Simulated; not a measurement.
# Ta4Se8Co4, LDA: a self-consistent calculation at fixed positions

Program: an electronic-structure code (development build), plane waves with its own PAW datasets. The cell is a known structure type with other elements put in, then strained and with its atoms displaced. It was generated, and needn't be a real material.

## Input

Lengths are in Å, energies in eV and positions fractional. Keys for the starting density, mixing and convergence are left out.

```yaml
crystal:
  lattice:
    - [7.613868, -0.13227, 0.160013]
    - [-0.101646, 5.778496, 0.017309]
    - [-3.144397, 0.076222, 6.567952]
  atoms:
    - { symbol: Ta, position: [0.489683, 0.482645, 0.206339] }
    - { symbol: Ta, position: [0.508349, 0.982808, 0.305781] }
    - { symbol: Ta, position: [0.509283, 0.514166, 0.795075] }
    - { symbol: Ta, position: [0.484802, 0.0139, 0.703256] }
    - { symbol: Se, position: [0.184764, 0.746503, 0.099718] }
    - { symbol: Se, position: [0.813259, 0.260217, 0.405753] }
    - { symbol: Se, position: [0.827157, 0.257542, 0.91009] }
    - { symbol: Se, position: [0.174985, 0.75383, 0.580484] }
    - { symbol: Se, position: [0.728832, 0.745312, 0.625727] }
    - { symbol: Se, position: [0.268367, 0.2418, 0.856039] }
    - { symbol: Se, position: [0.278889, 0.25556, 0.365519] }
    - { symbol: Se, position: [0.727813, 0.75131, 0.132566] }
    - { symbol: Co, position: [0.394501, 0.658132, 0.443433] }
    - { symbol: Co, position: [0.597843, 0.149825, 0.052906] }
    - { symbol: Co, position: [0.607447, 0.343435, 0.563902] }
    - { symbol: Co, position: [0.399988, 0.854238, 0.941921] }
kpoints:
  mp_grid: { grid: [3, 3, 3], shift: [0.0, 0.0, 0.0] }
magnetization:
  spin_polarized: false
scf:
  occupations: { method: fermi_dirac }
  lower_state_search: "off"
hamiltonian:
  pseudopotentials: { kind: paw }
  xc: lda
basis:
  ecutwfc: 420
```

## Result

- Free energy: -102055.4472 eV per cell, -6378.4654 eV per atom (its zero depends on the PAW datasets)
- Energy extrapolated to zero smearing: -102055.2965 eV per cell
- Valence electrons: 248
- k-points at the start of the run: 14
- Spin: not polarised

Electrons near each atom are the smooth valence density's integral over a sphere (radii in Å: Ta 1.40, Se 1.40, Co 1.39). The spheres may overlap, only waves up to 11 Å⁻¹ are summed, and the values aren't ionic charges.

| Atom | Electrons |
|---|---|
| Ta 1 | 11.58 |
| Ta 2 | 11.64 |
| Ta 3 | 11.55 |
| Ta 4 | 11.67 |
| Se 5 | 15.13 |
| Se 6 | 15.13 |
| Se 7 | 15.05 |
| Se 8 | 15.10 |
| Se 9 | 15.19 |
| Se 10 | 15.21 |
| Se 11 | 15.27 |
| Se 12 | 15.18 |
| Co 13 | 17.67 |
| Co 14 | 17.62 |
| Co 15 | 17.64 |
| Co 16 | 17.68 |

Long-wave Fourier components of the smooth valence density, as its integral over the cell times exp(-iG·r), in electrons:

| h k l | d, Å | Re | Im |
|---|---|---|---|
| 1 0 0 | 6.934 | -79.0 | -0.52 |
| 0 0 1 | 6.633 | -2.42 | -0.36 |
| 1 0 -1 | 6.251 | 1.04 | 0.36 |
| 0 1 0 | 5.776 | -0.07 | -0.09 |
| 1 -1 0 | 4.502 | -26.6 | -3.06 |
| 1 1 0 | 4.376 | 22.1 | -2.17 |
| 0 1 1 | 4.371 | 24.2 | -0.48 |
| 0 1 -1 | 4.341 | 18.4 | -2.75 |
| 1 -1 -1 | 4.313 | -23.9 | 0.44 |
| 1 1 -1 | 4.175 | -26.9 | 0.12 |
| 1 0 1 | 4.034 | -0.25 | 0.45 |
| 2 0 -1 | 3.778 | 2.72 | -0.86 |
| 1 0 -2 | 3.631 | -25.6 | 3.48 |
| 2 0 0 | 3.467 | -29.7 | 1.33 |

This state isn't known to be the ground state.
